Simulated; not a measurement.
# Hf4Ge8, a composed functional: a self-consistent calculation at fixed positions

Program: an electronic-structure code (development build), plane waves with its own PAW datasets. The cell is strained, with displaced atoms. It was generated, and needn't be a real material.

## Input

Lengths are in Å, energies in eV and positions fractional. Keys for the starting density, mixing and convergence are left out.

```yaml
crystal:
  lattice:
    - [3.859458, 0.018133, 0.034127]
    - [1.894076, -7.740248, -0.026358]
    - [-0.067617, -0.043755, -7.839952]
  atoms:
    - { symbol: Hf, position: [0.089225, 0.770491, 0.379816] }
    - { symbol: Hf, position: [0.115382, 0.778894, 0.871903] }
    - { symbol: Hf, position: [0.882022, 0.216783, 0.118716] }
    - { symbol: Hf, position: [0.91857, 0.21086, 0.628771] }
    - { symbol: Ge, position: [0.726166, 0.506316, 0.371321] }
    - { symbol: Ge, position: [0.765607, 0.494304, 0.871315] }
    - { symbol: Ge, position: [0.226908, 0.50328, 0.124272] }
    - { symbol: Ge, position: [0.251766, 0.490684, 0.604903] }
    - { symbol: Ge, position: [0.467595, 0.119942, 0.389011] }
    - { symbol: Ge, position: [0.461273, 0.104716, 0.863687] }
    - { symbol: Ge, position: [0.587014, 0.876616, 0.12797] }
    - { symbol: Ge, position: [0.561492, 0.885259, 0.63713] }
kpoints:
  mp_grid: { grid: [5, 3, 3], shift: [0.5, 0.0, 0.5] }
magnetization:
  spin_polarized: false
scf:
  occupations: { method: fermi_dirac }
  lower_state_search: "off"
hamiltonian:
  pseudopotentials: { kind: paw }
  xc: { exchange: { pbe: 0.39, slater: 0.61 }, correlation: vwn5 }
basis:
  ecutwfc: 420
```

## Result

- Free energy: -96514.2389 eV per cell, -8042.8532 eV per atom (its zero depends on the PAW datasets)
- Energy extrapolated to zero smearing: -96514.1803 eV per cell
- Valence electrons: 216
- k-points at the start of the run: 23
- Spin: not polarised

Electrons near each atom are the smooth valence density's integral over a sphere (radii in Å: Hf 1.40, Ge 1.40). The spheres may overlap, only waves up to 11 Å⁻¹ are summed, and the values aren't ionic charges.

| Atom | Electrons |
|---|---|
| Hf 1 | 23.93 |
| Hf 2 | 23.92 |
| Hf 3 | 23.84 |
| Hf 4 | 23.96 |
| Ge 5 | 13.08 |
| Ge 6 | 12.97 |
| Ge 7 | 13.03 |
| Ge 8 | 13.05 |
| Ge 9 | 13.01 |
| Ge 10 | 13.16 |
| Ge 11 | 13.00 |
| Ge 12 | 13.15 |

Long-wave Fourier components of the smooth valence density, as its integral over the cell times exp(-iG·r), in electrons:

| h k l | d, Å | Re | Im |
|---|---|---|---|
| 0 0 1 | 7.839 | -1.73 | 2.75 |
| 0 1 0 | 7.749 | 5.06 | 1.05 |
| 0 1 1 | 5.541 | 2.72 | 5.48 |
| 0 1 -1 | 5.481 | -0.92 | -4.87 |
| 0 0 2 | 3.919 | 1.18 | 0.23 |
| 0 2 0 | 3.874 | -25.3 | -4.35 |
| 1 0 0 | 3.753 | 23.6 | 4.28 |
| 1 1 0 | 3.736 | 16.2 | 5.61 |
| 0 1 2 | 3.513 | -50.3 | -4.57 |
| 0 2 1 | 3.489 | -2.27 | 4.34 |
| 0 1 -2 | 3.482 | 44.1 | 0.51 |
| 0 2 -1 | 3.458 | 1.46 | 2.55 |
| 1 0 -1 | 3.411 | -3.41 | 3.31 |
| 1 1 -1 | 3.392 | -4.18 | -1.96 |

This state isn't known to be the ground state.
